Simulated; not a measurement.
# Ce2C2N6H6, r2SCAN: a self-consistent calculation at fixed positions

Program: an electronic-structure code (development build), plane waves with its own PAW datasets. The cell is a known structure type with other elements put in, at an estimated volume. It was generated, and needn't be a real material.

## Input

Lengths are in Å, energies in eV and positions fractional. Keys for the starting density, mixing and convergence are left out.

```yaml
crystal:
  lattice:
    - [2.735002, 4.737169, 0.0]
    - [-2.735013, 4.737169, 0.0]
    - [0.0, 0.0, 6.937236]
  atoms:
    - { symbol: Ce, position: [0.0, 0.0, 0.0], spin: 1.0 }
    - { symbol: Ce, position: [0.0, 0.0, 0.5], spin: 1.0 }
    - { symbol: C, position: [0.33333, 0.33334, 0.25] }
    - { symbol: C, position: [0.66667, 0.66666, 0.75] }
    - { symbol: "N", position: [0.3174, 0.0806, 0.25] }
    - { symbol: "N", position: [0.9194, 0.398, 0.75] }
    - { symbol: "N", position: [0.602, 0.3174, 0.25] }
    - { symbol: "N", position: [0.6826, 0.9194, 0.75] }
    - { symbol: "N", position: [0.0806, 0.602, 0.25] }
    - { symbol: "N", position: [0.398, 0.6826, 0.75] }
    - { symbol: H, position: [0.5294, 0.9097, 0.25] }
    - { symbol: H, position: [0.0903, 0.4391, 0.75] }
    - { symbol: H, position: [0.5609, 0.5294, 0.25] }
    - { symbol: H, position: [0.4706, 0.0903, 0.75] }
    - { symbol: H, position: [0.9097, 0.5609, 0.25] }
    - { symbol: H, position: [0.4391, 0.4706, 0.75] }
kpoints:
  mp_grid: { grid: [4, 4, 3], shift: [0.0, 0.0, 0.0] }
magnetization:
  spin_polarized: true
scf:
  occupations: { method: fermi_dirac, width: 0.0309 }
hamiltonian:
  pseudopotentials: { kind: paw }
  xc: r2scan
basis:
  ecutwfc: 500
```

## Result

- Free energy: -16093.5563 eV per cell, -1005.8473 eV per atom (its zero depends on the PAW datasets)
- Energy extrapolated to zero smearing: -16093.5400 eV per cell
- Valence electrons: 68
- k-points at the start of the run: 8
- Spin: collinear
- Total spin moment of the cell: about 3.7 μB

Electrons near each atom are the smooth valence density's integral over a sphere (radii in Å: Ce 1.40, C 1.06, N 1.02, H 0.66). The spheres may overlap, only waves up to 11 Å⁻¹ are summed, and the values aren't ionic charges. The spin moments are the program's own, from other spheres that don't overlap.

| Atom | Electrons | Spin moment, μB |
|---|---|---|
| Ce 1 | 9.39 | 1.35 |
| Ce 2 | 9.39 | 1.35 |
| C 3 | 4.67 | 0.01 |
| C 4 | 4.67 | 0.01 |
| N 5 | 5.26 | 0.00 |
| N 6 | 5.26 | 0.00 |
| N 7 | 5.26 | 0.00 |
| N 8 | 5.26 | 0.00 |
| N 9 | 5.26 | 0.00 |
| N 10 | 5.26 | 0.00 |
| H 11 | 0.89 | 0.00 |
| H 12 | 0.89 | 0.00 |
| H 13 | 0.89 | 0.00 |
| H 14 | 0.89 | 0.00 |
| H 15 | 0.89 | 0.00 |
| H 16 | 0.89 | 0.00 |

Long-wave Fourier components of the smooth valence density, as its integral over the cell times exp(-iG·r), in electrons:

| h k l | d, Å | Re | Im |
|---|---|---|---|
| 1 1 0 | 4.737 | 8.35 | 0.00 |
| 0 1 0 | 4.737 | 8.35 | 0.00 |
| 1 0 0 | 4.737 | 8.35 | 0.00 |
| 0 1 1 | 3.912 | -9.69 | 0.00 |
| 0 1 -1 | 3.912 | 9.69 | 0.00 |
| 1 1 1 | 3.912 | 9.69 | 0.00 |
| 1 1 -1 | 3.912 | -9.69 | 0.00 |
| 1 0 1 | 3.912 | -9.69 | 0.00 |
| 1 0 -1 | 3.912 | 9.69 | 0.00 |
| 0 0 2 | 3.469 | -19.9 | 0.00 |
| 0 1 2 | 2.799 | 13.3 | 0.00 |
| 0 1 -2 | 2.799 | 13.3 | 0.00 |
| 1 1 2 | 2.799 | 13.3 | 0.00 |
| 1 1 -2 | 2.799 | 13.3 | 0.00 |

This state isn't known to be the ground state. An open f shell has many self-consistent states, and a run often ends in a higher one.
